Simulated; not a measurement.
# Rb2F8Au2, PBE: a self-consistent calculation at fixed positions

Program: an electronic-structure code (development build), plane waves with its own PAW datasets. The cell is strained, with displaced atoms. It was generated, and needn't be a real material.

## Input

Lengths are in Å, energies in eV and positions fractional. Keys for the starting density, mixing and convergence are left out.

```yaml
crystal:
  lattice:
    - [-0.067755, 6.319029, -0.072925]
    - [6.189914, -0.067755, 0.199587]
    - [2.869728, 3.195553, -5.700869]
  atoms:
    - { symbol: Rb, position: [0.277037, 0.243576, 0.460563] }
    - { symbol: Rb, position: [0.742993, 0.756963, 0.504842] }
    - { symbol: F, position: [0.800305, 0.270006, 0.760271] }
    - { symbol: F, position: [0.303608, 0.465369, 0.740379] }
    - { symbol: F, position: [0.446929, 0.953577, 0.778406] }
    - { symbol: F, position: [0.944713, 0.772344, 0.771498] }
    - { symbol: F, position: [0.714516, 0.563149, 0.22061] }
    - { symbol: F, position: [0.217979, 0.704951, 0.264575] }
    - { symbol: F, position: [0.064583, 0.219227, 0.223327] }
    - { symbol: F, position: [0.537534, 0.061392, 0.224423] }
    - { symbol: Au, position: [0.488612, 0.980379, 0.990809] }
    - { symbol: Au, position: [0.028882, 0.503937, 0.992837] }
kpoints:
  mp_grid: { grid: [4, 3, 3], shift: [0.5, 0.5, 0.0] }
magnetization:
  spin_polarized: false
scf:
  occupations: { method: fermi_dirac }
  lower_state_search: "off"
hamiltonian:
  pseudopotentials: { kind: paw }
  xc: pbe
basis:
  ecutwfc: 420
```

## Result

- Free energy: -39297.4764 eV per cell, -3274.7897 eV per atom (its zero depends on the PAW datasets)
- Energy extrapolated to zero smearing: -39297.4758 eV per cell
- Valence electrons: 112
- k-points at the start of the run: 18
- Spin: not polarised

Electrons near each atom are the smooth valence density's integral over a sphere (radii in Å: Rb 1.40, F 0.96, Au 1.40). The spheres may overlap, only waves up to 11 Å⁻¹ are summed, and the values aren't ionic charges.

| Atom | Electrons |
|---|---|
| Rb 1 | 7.52 |
| Rb 2 | 7.48 |
| F 3 | 6.60 |
| F 4 | 6.67 |
| F 5 | 6.88 |
| F 6 | 6.61 |
| F 7 | 6.63 |
| F 8 | 6.64 |
| F 9 | 6.64 |
| F 10 | 6.67 |
| Au 11 | 18.36 |
| Au 12 | 17.79 |

Long-wave Fourier components of the smooth valence density, as its integral over the cell times exp(-iG·r), in electrons:

| h k l | d, Å | Re | Im |
|---|---|---|---|
| 0 0 1 | 5.754 | 23.4 | 0.23 |
| 0 1 0 | 5.598 | -0.13 | 2.71 |
| 1 0 1 | 5.591 | -2.20 | -1.46 |
| 1 0 0 | 5.485 | -2.29 | -4.82 |
| 0 1 1 | 5.302 | -1.21 | 1.91 |
| 1 -1 0 | 4.463 | -28.8 | 2.67 |
| 1 1 1 | 4.372 | -30.7 | -0.89 |
| 1 -1 1 | 3.639 | -38.2 | -1.07 |
| 1 1 0 | 3.533 | -37.3 | 1.04 |
| 1 1 2 | 3.432 | -35.7 | -2.80 |
| 1 -1 -1 | 3.424 | -33.8 | 5.03 |
| 0 1 -1 | 3.358 | 2.88 | 0.65 |
| 1 0 2 | 3.312 | 3.59 | -1.52 |
| 1 0 -1 | 3.246 | 2.67 | -1.68 |

This state isn't known to be the ground state.
